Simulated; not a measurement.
# Ni2Y2O8, LDA: a self-consistent calculation at fixed positions

Program: an electronic-structure code (development build), plane waves with its own PAW datasets. The cell is a known structure type with other elements put in, at an estimated volume. It was generated, and needn't be a real material.

## Input

Lengths are in Å, energies in eV and positions fractional. Keys for the starting density, mixing and convergence are left out.

```yaml
crystal:
  lattice:
    - [-3.322943, 3.555657, 3.322943]
    - [3.322943, -3.555657, 3.322943]
    - [3.322943, 3.555657, -3.322943]
  atoms:
    - { symbol: Ni, position: [0.5, 0.5, 0.0] }
    - { symbol: Ni, position: [0.0, 0.5, 0.5] }
    - { symbol: "Y", position: [0.275, 0.025, 0.25] }
    - { symbol: "Y", position: [0.725, 0.975, 0.75] }
    - { symbol: O, position: [0.283, 0.329, 0.546] }
    - { symbol: O, position: [0.283, 0.737, 0.954] }
    - { symbol: O, position: [0.717, 0.263, 0.046] }
    - { symbol: O, position: [0.717, 0.671, 0.454] }
    - { symbol: O, position: [0.185, 0.201, 0.984] }
    - { symbol: O, position: [0.717, 0.201, 0.516] }
    - { symbol: O, position: [0.815, 0.799, 0.016] }
    - { symbol: O, position: [0.283, 0.799, 0.484] }
kpoints:
  mp_grid: { grid: [4, 4, 4], shift: [0.0, 0.0, 0.0] }
magnetization:
  spin_polarized: false
scf:
  occupations: { method: fermi_dirac }
  lower_state_search: "off"
hamiltonian:
  pseudopotentials: { kind: paw }
  xc: lda
basis:
  ecutwfc: 420
```

## Result

- Free energy: -23471.8893 eV per cell, -1955.9908 eV per atom (its zero depends on the PAW datasets)
- Energy extrapolated to zero smearing: -23471.6538 eV per cell
- Valence electrons: 106
- k-points at the start of the run: 18
- Spin: not polarised

Electrons near each atom are the smooth valence density's integral over a sphere (radii in Å: Ni 1.38, Y 1.40, O 0.95). The spheres may overlap, only waves up to 11 Å⁻¹ are summed, and the values aren't ionic charges.

| Atom | Electrons |
|---|---|
| Ni 1 | 17.28 |
| Ni 2 | 17.28 |
| Y 3 | 9.58 |
| Y 4 | 9.58 |
| O 5 | 5.47 |
| O 6 | 5.47 |
| O 7 | 5.47 |
| O 8 | 5.47 |
| O 9 | 5.51 |
| O 10 | 5.51 |
| O 11 | 5.51 |
| O 12 | 5.51 |

Long-wave Fourier components of the smooth valence density, as its integral over the cell times exp(-iG·r), in electrons:

| h k l | d, Å | Re | Im |
|---|---|---|---|
| 0 1 -1 | 4.856 | 4.78 | 0.00 |
| 1 0 0 | 4.856 | -4.78 | 0.00 |
| 0 1 0 | 4.699 | -15.4 | 0.00 |
| 1 0 -1 | 4.699 | -15.4 | 0.00 |
| 1 -1 1 | 3.556 | 15.8 | 0.00 |
| 1 1 -1 | 3.323 | 40.7 | 0.00 |
| 1 -1 -1 | 3.323 | 42.7 | 0.00 |
| 1 -2 1 | 2.836 | -26.1 | 0.00 |
| 2 -1 0 | 2.836 | -26.1 | 0.00 |
| 0 1 -2 | 2.836 | -26.1 | 0.00 |
| 1 0 1 | 2.836 | -26.1 | 0.00 |
| 1 0 -2 | 2.742 | -2.96 | 0.00 |
| 1 -2 0 | 2.742 | -2.96 | 0.00 |
| 2 -1 -1 | 2.742 | 2.96 | 0.00 |

This state isn't known to be the ground state.
